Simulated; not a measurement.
# As2Mn2Rb2, r2SCAN: a self-consistent calculation at fixed positions

Program: an electronic-structure code (development build), plane waves with its own PAW datasets. The cell is disordered. It was generated, and needn't be a real material.

## Input

Lengths are in Å, energies in eV and positions fractional. Keys for the starting density, mixing and convergence are left out.

```yaml
crystal:
  lattice:
    - [5.636484, -1.232401, -0.398159]
    - [-0.945831, 5.741088, -0.111719]
    - [0.751879, -0.057255, 5.200006]
  atoms:
    - { symbol: As, position: [0.7538, 0.935864, 0.174634] }
    - { symbol: As, position: [0.660411, 0.340745, 0.531906] }
    - { symbol: Mn, position: [0.889308, 0.606419, 0.916948] }
    - { symbol: Mn, position: [0.730987, 0.946358, 0.672603] }
    - { symbol: Rb, position: [0.255404, 0.30996, 0.960901] }
    - { symbol: Rb, position: [0.216588, 0.822186, 0.403084] }
kpoints:
  mp_grid: { grid: [4, 4, 4], shift: [0.5, 0.5, 0.5] }
magnetization:
  spin_polarized: false
scf:
  occupations: { method: fermi_dirac }
  lower_state_search: "off"
hamiltonian:
  pseudopotentials: { kind: paw }
  xc: r2scan
basis:
  ecutwfc: 500
```

## Result

- Free energy: -24086.3393 eV per cell, -4014.3899 eV per atom (its zero depends on the PAW datasets)
- Energy extrapolated to zero smearing: -24086.1618 eV per cell
- Valence electrons: 78
- k-points at the start of the run: 32
- Spin: not polarised

Electrons near each atom are the smooth valence density's integral over a sphere (radii in Å: As 1.40, Mn 1.40, Rb 1.40). The spheres may overlap, only waves up to 11 Å⁻¹ are summed, and the values aren't ionic charges.

| Atom | Electrons |
|---|---|
| As 1 | 14.01 |
| As 2 | 13.92 |
| Mn 3 | 14.08 |
| Mn 4 | 14.08 |
| Rb 5 | 7.52 |
| Rb 6 | 7.55 |

Long-wave Fourier components of the smooth valence density, as the integral over the cell of the density times exp(-iG·r), in electrons:

| h k l | d, Å | Re | Im |
|---|---|---|---|
| 0 1 0 | 5.411 | 7.62 | 6.46 |
| 1 0 0 | 5.370 | 3.02 | 32.4 |
| 0 0 1 | 5.238 | -0.60 | 7.01 |
| 1 -1 0 | 4.783 | 1.08 | -1.81 |
| 1 0 1 | 3.864 | 6.07 | -2.99 |
| 0 1 -1 | 3.817 | -8.87 | 14.6 |
| 0 1 1 | 3.712 | -3.10 | 0.15 |
| 1 -1 1 | 3.675 | 16.5 | 3.41 |
| 1 0 -1 | 3.645 | 20.5 | -5.10 |
| 1 -1 -1 | 3.404 | 6.49 | 4.37 |
| 1 1 0 | 3.262 | -8.67 | 19.9 |
| 1 -2 0 | 2.874 | 11.4 | 30.2 |
| 2 -1 0 | 2.856 | -6.01 | -3.60 |
| 1 1 1 | 2.793 | -24.5 | -4.71 |

This state isn't known to be the ground state. Spin polarisation was switched off, and a magnetic state may lie much lower.
